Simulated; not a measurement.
# Br2O4Tm2, r2SCAN: a self-consistent calculation at fixed positions

Program: an electronic-structure code (development build), plane waves with its own PAW datasets. The cell is a known structure type with other elements put in, then strained and with its atoms displaced. It was generated, and needn't be a real material.

## Input

Lengths are in Å, energies in eV and positions fractional. Keys for the starting density, mixing and convergence are left out.

```yaml
crystal:
  lattice:
    - [4.147278, 0.00416, -0.006711]
    - [2.063407, -10.109168, -0.031771]
    - [0.006505, -0.011197, -3.97724]
  atoms:
    - { symbol: Br, position: [0.185549, 0.628432, 0.747935] }
    - { symbol: Br, position: [0.815428, 0.371088, 0.248511] }
    - { symbol: O, position: [0.030196, 0.930108, 0.75532] }
    - { symbol: O, position: [0.962571, 0.070853, 0.249061] }
    - { symbol: Tm, position: [0.91606, 0.155684, 0.755469] }
    - { symbol: Tm, position: [0.068585, 0.845239, 0.242129] }
    - { symbol: O, position: [0.42298, 0.160208, 0.74986] }
    - { symbol: O, position: [0.579168, 0.840441, 0.250575] }
kpoints:
  mp_grid: { grid: [5, 2, 5], shift: [0.5, 0.0, 0.5] }
magnetization:
  spin_polarized: false
scf:
  occupations: { method: fermi_dirac }
  lower_state_search: standard
hamiltonian:
  pseudopotentials: { kind: paw }
  xc: r2scan
basis:
  ecutwfc: 500
```

## Result

- Free energy: -33705.6025 eV per cell, -4213.2003 eV per atom (its zero depends on the PAW datasets)
- Energy extrapolated to zero smearing: -33705.2603 eV per cell
- Valence electrons: 84
- k-points at the start of the run: 26
- Spin: not polarised

Electrons near each atom are the smooth valence density's integral over a sphere (radii in Å: Br 1.40, O 0.95, Tm 1.40). The spheres may overlap, only waves up to 11 Å⁻¹ are summed, and the values aren't ionic charges.

| Atom | Electrons |
|---|---|
| Br 1 | 5.94 |
| Br 2 | 5.94 |
| O 3 | 5.57 |
| O 4 | 5.57 |
| Tm 5 | 21.11 |
| Tm 6 | 21.11 |
| O 7 | 5.55 |
| O 8 | 5.55 |

Long-wave Fourier components of the smooth valence density, as its integral over the cell times exp(-iG·r), in electrons:

| h k l | d, Å | Re | Im |
|---|---|---|---|
| 0 1 0 | 10.111 | 32.6 | -0.13 |
| 0 2 0 | 5.056 | -12.5 | 0.06 |
| 1 0 0 | 4.064 | 36.2 | 1.83 |
| 1 1 0 | 4.061 | 35.9 | 1.71 |
| 0 0 1 | 3.977 | 1.66 | 0.01 |
| 0 1 1 | 3.708 | 28.1 | 0.11 |
| 0 1 -1 | 3.694 | -26.1 | 0.29 |
| 1 -1 0 | 3.535 | 4.10 | 0.44 |
| 1 2 0 | 3.529 | 3.68 | 0.27 |
| 0 3 0 | 3.370 | -34.3 | 0.34 |
| 0 2 1 | 3.134 | 36.6 | 0.23 |
| 0 2 -1 | 3.117 | -37.2 | 0.53 |
| 1 -2 0 | 2.898 | -7.51 | -1.19 |
| 1 3 0 | 2.893 | -7.86 | -0.97 |

This state isn't known to be the ground state.
